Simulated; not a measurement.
# O2Si2Ti2, PBE0: a self-consistent calculation at fixed positions

Program: an electronic-structure code (development build), plane waves with its own PAW datasets. The cell is a known structure type with other elements put in, at an estimated volume. It was generated, and needn't be a real material.

## Input

Lengths are in Å, energies in eV and positions fractional. Keys for the starting density, mixing and convergence are left out.

```yaml
crystal:
  lattice:
    - [3.47994594, 0.0, 0.0]
    - [0.0, 3.08930199, 0.0]
    - [0.0, 0.0, 7.3946548]
  atoms:
    - { symbol: O, position: [0.75, 0.75, 0.9446], spin: 0.0 }
    - { symbol: O, position: [0.25, 0.25, 0.0554], spin: 0.0 }
    - { symbol: Si, position: [0.25, 0.25, 0.66804], spin: 0.0 }
    - { symbol: Si, position: [0.75, 0.75, 0.33196], spin: 0.0 }
    - { symbol: Ti, position: [0.25, 0.75, 0.88068], spin: 1.0 }
    - { symbol: Ti, position: [0.75, 0.25, 0.11932], spin: -1.0 }
kpoints:
  mp_grid: { grid: [5, 6, 3], shift: [0, 0, 0] }
magnetization:
  spin_polarized: true
scf:
  occupations: { method: cold, width: 0.1274 }
hamiltonian:
  pseudopotentials: { kind: paw }
  xc: pbe0
basis:
  ecutwfc: 420
```

## Result

- Free energy: -7403.1582 eV per cell, -1233.8597 eV per atom (its zero depends on the PAW datasets)
- Energy extrapolated to zero smearing: -7403.1585 eV per cell
- Valence electrons: 44
- k-points at the start of the run: 24
- Spin: collinear
- Total spin moment of the cell: about -0.9 μB

Electrons near each atom are the smooth valence density's integral over a sphere (radii in Å: O 0.95, Si 1.40, Ti 1.40). The spheres may overlap, only waves up to 11 Å⁻¹ are summed, and the values aren't ionic charges. The spin moments are the program's own, from other spheres that don't overlap.

| Atom | Electrons | Spin moment, μB |
|---|---|---|
| O 1 | 6.02 | 0.01 |
| O 2 | 6.02 | 0.01 |
| Si 3 | 3.39 | -0.15 |
| Si 4 | 3.40 | -0.09 |
| Ti 5 | 12.68 | -0.18 |
| Ti 6 | 12.68 | 0.04 |

Long-wave Fourier components of the smooth valence density, as its integral over the cell times exp(-iG·r), in electrons:

| h k l | d, Å | Re | Im |
|---|---|---|---|
| 0 0 1 | 7.395 | 23.4 | 0.00 |
| 0 0 2 | 3.697 | 6.66 | 0.00 |
| 1 0 1 | 3.149 | 9.36 | 0.00 |
| 1 0 -1 | 3.149 | -9.36 | 0.00 |
| 0 1 1 | 2.850 | -10.9 | 0.00 |
| 0 1 -1 | 2.850 | 10.9 | 0.00 |
| 1 0 2 | 2.534 | 6.66 | -0.01 |
| 1 0 -2 | 2.534 | -6.66 | -0.01 |
| 0 0 3 | 2.465 | -2.72 | -0.01 |
| 0 1 2 | 2.371 | -16.8 | 0.01 |
| 0 1 -2 | 2.371 | 16.8 | 0.01 |
| 1 1 0 | 2.310 | 3.56 | 0.00 |
| 1 -1 0 | 2.310 | -3.56 | 0.00 |
| 1 1 1 | 2.205 | 1.43 | 0.00 |

This state isn't known to be the ground state. A hybrid can settle in a wrong state on a partly filled d or f shell, so these values are doubtful.
